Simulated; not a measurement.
# Cr6Ga2, PBE: a self-consistent calculation at fixed positions

Program: an electronic-structure code (development build), plane waves with its own PAW datasets. The cell is a slab in vacuum. It was generated, and needn't be a real material.

## Input

Lengths are in Å, energies in eV and positions fractional. Keys for the starting density, mixing and convergence are left out.

```yaml
crystal:
  lattice:
    - [6.549003, 0.0, 0.0]
    - [-0.028459, -4.711448, 0.0]
    - [0.0, 0.0, 15.235924]
  atoms:
    - { symbol: Cr, position: [0.420452, 0.97738, 0.040963] }
    - { symbol: Cr, position: [0.570028, 0.786755, 0.193478] }
    - { symbol: Cr, position: [0.177961, 0.00781, 0.129177] }
    - { symbol: Cr, position: [0.579202, 0.304681, 0.202873] }
    - { symbol: Cr, position: [0.672624, 0.549016, 0.033684] }
    - { symbol: Cr, position: [0.88914, 0.517315, 0.139657] }
    - { symbol: Ga, position: [0.839196, 0.978725, 0.079321] }
    - { symbol: Ga, position: [0.296332, 0.434469, 0.089375] }
kpoints:
  mp_grid: { grid: [3, 4, 1], shift: [0.5, 0.0, 0.0] }
magnetization:
  spin_polarized: false
scf:
  occupations: { method: fermi_dirac }
  lower_state_search: "off"
hamiltonian:
  pseudopotentials: { kind: paw }
  xc: pbe
basis:
  ecutwfc: 420
```

## Result

- Free energy: -27820.0060 eV per cell, -3477.5008 eV per atom (its zero depends on the PAW datasets)
- Energy extrapolated to zero smearing: -27819.7329 eV per cell
- Valence electrons: 110
- k-points at the start of the run: 7
- Spin: not polarised

Electrons near each atom are the smooth valence density's integral over a sphere (radii in Å: Cr 1.40, Ga 1.40). The spheres may overlap, only waves up to 11 Å⁻¹ are summed, and the values aren't ionic charges.

| Atom | Electrons |
|---|---|
| Cr 1 | 13.53 |
| Cr 2 | 13.39 |
| Cr 3 | 13.67 |
| Cr 4 | 13.36 |
| Cr 5 | 13.46 |
| Cr 6 | 13.56 |
| Ga 7 | 12.37 |
| Ga 8 | 12.35 |

Long-wave Fourier components of the smooth valence density, as its integral over the cell times exp(-iG·r), in electrons:

| h k l | d, Å | Re | Im |
|---|---|---|---|
| 0 0 1 | 15.236 | 75.7 | -65.9 |
| 0 0 2 | 7.618 | 11.4 | -74.6 |
| 1 0 0 | 6.549 | -21.4 | 12.0 |
| 1 0 1 | 6.017 | -2.61 | 17.8 |
| 1 0 -1 | 6.017 | -19.2 | -7.41 |
| 0 0 3 | 5.079 | -21.6 | -38.5 |
| 1 0 2 | 4.966 | 5.83 | -0.05 |
| 1 0 -2 | 4.966 | -0.62 | -8.54 |
| 0 1 0 | 4.711 | 0.08 | 3.36 |
| 0 1 1 | 4.501 | 2.04 | 4.99 |
| 0 1 -1 | 4.501 | 1.48 | 2.40 |
| 1 0 3 | 4.013 | -12.3 | -11.8 |
| 1 0 -3 | 4.013 | 2.70 | 9.53 |
| 0 1 2 | 4.007 | 5.45 | 2.69 |

This state isn't known to be the ground state.
